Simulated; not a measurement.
# K2PtCl4, PBE: a self-consistent calculation at fixed positions

Program: an electronic-structure code (development build), plane waves with its own PAW datasets. The cell is a known structure type with other elements put in, then strained and with its atoms displaced. It was generated, and needn't be a real material.

## Input

Lengths are in Å, energies in eV and positions fractional. Keys for the starting density, mixing and convergence are left out.

```yaml
crystal:
  lattice:
    - [7.345667, 0.091827, 0.062308]
    - [0.091827, 7.386523, 0.020858]
    - [0.039315, 0.013161, 4.543708]
  atoms:
    - { symbol: K, position: [0.008428, 0.492854, 0.50548] }
    - { symbol: K, position: [0.503563, 0.991997, 0.512828] }
    - { symbol: Pt, position: [0.005249, 0.001984, 0.001095] }
    - { symbol: Cl, position: [0.222552, 0.214994, 0.000258] }
    - { symbol: Cl, position: [0.77128, 0.217088, 0.999057] }
    - { symbol: Cl, position: [0.77933, 0.780846, 0.998033] }
    - { symbol: Cl, position: [0.223839, 0.773293, 0.997525] }
kpoints:
  mp_grid: { grid: [3, 3, 4], shift: [0.5, 0.5, 0.0] }
magnetization:
  spin_polarized: false
scf:
  occupations: { method: fermi_dirac }
  lower_state_search: "off"
hamiltonian:
  pseudopotentials: { kind: paw }
  xc: pbe
basis:
  ecutwfc: 420
```

## Result

- Free energy: -19925.9034 eV per cell, -2846.5576 eV per atom (its zero depends on the PAW datasets)
- Energy extrapolated to zero smearing: -19925.9033 eV per cell
- Valence electrons: 64
- k-points at the start of the run: 19
- Spin: not polarised

Electrons near each atom are the smooth valence density's integral over a sphere (radii in Å: K 1.40, Pt 1.40, Cl 1.28). The spheres may overlap, only waves up to 11 Å⁻¹ are summed, and the values aren't ionic charges.

| Atom | Electrons |
|---|---|
| K 1 | 7.78 |
| K 2 | 7.79 |
| Pt 3 | 17.10 |
| Cl 4 | 6.29 |
| Cl 5 | 6.26 |
| Cl 6 | 6.24 |
| Cl 7 | 6.27 |

Long-wave Fourier components of the smooth valence density, as its integral over the cell times exp(-iG·r), in electrons:

| h k l | d, Å | Re | Im |
|---|---|---|---|
| 0 1 0 | 7.385 | 21.3 | -0.05 |
| 1 0 0 | 7.343 | 20.5 | -0.74 |
| 1 1 0 | 5.273 | 1.71 | -0.39 |
| 1 -1 0 | 5.144 | 1.52 | 0.83 |
| 0 0 1 | 4.543 | 21.9 | 0.84 |
| 1 0 1 | 3.893 | 16.0 | -0.57 |
| 0 1 1 | 3.879 | 16.4 | 0.11 |
| 0 1 -1 | 3.860 | 16.6 | -0.34 |
| 1 0 -1 | 3.834 | 15.9 | 0.12 |
| 0 2 0 | 3.692 | 7.85 | 0.08 |
| 2 0 0 | 3.672 | 7.48 | -1.90 |
| 1 1 1 | 3.470 | 23.9 | -0.82 |
| 1 -1 1 | 3.419 | 23.4 | -2.00 |
| 1 1 -1 | 3.415 | 23.6 | 0.56 |

This state isn't known to be the ground state.
